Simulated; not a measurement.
# Ag4P8, PBE: a self-consistent calculation at fixed positions

Program: an electronic-structure code (development build), plane waves with its own PAW datasets. The cell is a slab in vacuum. It was generated, and needn't be a real material.

## Input

Lengths are in Å, energies in eV and positions fractional. Keys for the starting density, mixing and convergence are left out.

```yaml
crystal:
  lattice:
    - [5.067278, 0.0, 0.0]
    - [0.030776, -6.210039, 0.0]
    - [0.0, 0.0, 25.01373044]
  atoms:
    - { symbol: Ag, position: [0.456559, 0.060021, 0.53792859] }
    - { symbol: Ag, position: [0.980523, 0.941138, 0.4601921] }
    - { symbol: Ag, position: [0.561498, 0.696293, 0.59721942] }
    - { symbol: Ag, position: [0.994825, 0.309235, 0.39774908] }
    - { symbol: P, position: [0.774906, 0.081276, 0.62514755] }
    - { symbol: P, position: [0.285248, 0.942058, 0.37485245] }
    - { symbol: P, position: [0.236659, 0.68786, 0.51426128] }
    - { symbol: P, position: [0.733138, 0.312158, 0.48053792] }
    - { symbol: P, position: [0.12533, 0.244347, 0.59571534] }
    - { symbol: P, position: [0.601381, 0.744818, 0.40303263] }
    - { symbol: P, position: [0.930071, 0.521082, 0.54704404] }
    - { symbol: P, position: [0.451979, 0.481454, 0.44939001] }
kpoints:
  mp_grid: { grid: [4, 3, 1], shift: [0.0, 0.0, 0.0] }
magnetization:
  spin_polarized: false
scf:
  occupations: { method: fermi_dirac }
hamiltonian:
  pseudopotentials: { kind: paw }
  xc: pbe
basis:
  ecutwfc: 420
```

## Result

- Free energy: -36402.6838 eV per cell, -3033.5570 eV per atom (its zero depends on the PAW datasets)
- Energy extrapolated to zero smearing: -36402.5909 eV per cell
- Valence electrons: 116
- k-points at the start of the run: 7
- Spin: not polarised

Electrons near each atom are the smooth valence density's integral over a sphere (radii in Å: Ag 1.40, P 1.39). The spheres may overlap, only waves up to 11 Å⁻¹ are summed, and the values aren't ionic charges.

| Atom | Electrons |
|---|---|
| Ag 1 | 18.11 |
| Ag 2 | 18.10 |
| Ag 3 | 17.98 |
| Ag 4 | 17.95 |
| P 5 | 4.30 |
| P 6 | 4.37 |
| P 7 | 4.87 |
| P 8 | 5.04 |
| P 9 | 4.51 |
| P 10 | 4.65 |
| P 11 | 4.85 |
| P 12 | 5.10 |

Long-wave Fourier components of the smooth valence density, as its integral over the cell times exp(-iG·r), in electrons:

| h k l | d, Å | Re | Im |
|---|---|---|---|
| 0 0 1 | 25.014 | -101 | -0.99 |
| 0 0 2 | 12.507 | 64.3 | 1.25 |
| 0 0 3 | 8.338 | -20.9 | -0.53 |
| 0 0 4 | 6.253 | -12.3 | -0.77 |
| 0 1 0 | 6.210 | 16.4 | -0.35 |
| 0 1 1 | 6.027 | -25.8 | 0.34 |
| 0 1 -1 | 6.027 | -6.10 | -0.41 |
| 0 1 2 | 5.562 | 30.8 | 0.37 |
| 0 1 -2 | 5.562 | -0.66 | 1.38 |
| 1 0 0 | 5.067 | 0.83 | 4.34 |
| 0 0 5 | 5.003 | 26.7 | 1.85 |
| 0 1 3 | 4.980 | -29.6 | -1.20 |
| 0 1 -3 | 4.980 | 0.13 | -1.73 |
| 1 0 1 | 4.966 | -4.40 | -23.1 |

This state isn't known to be the ground state.
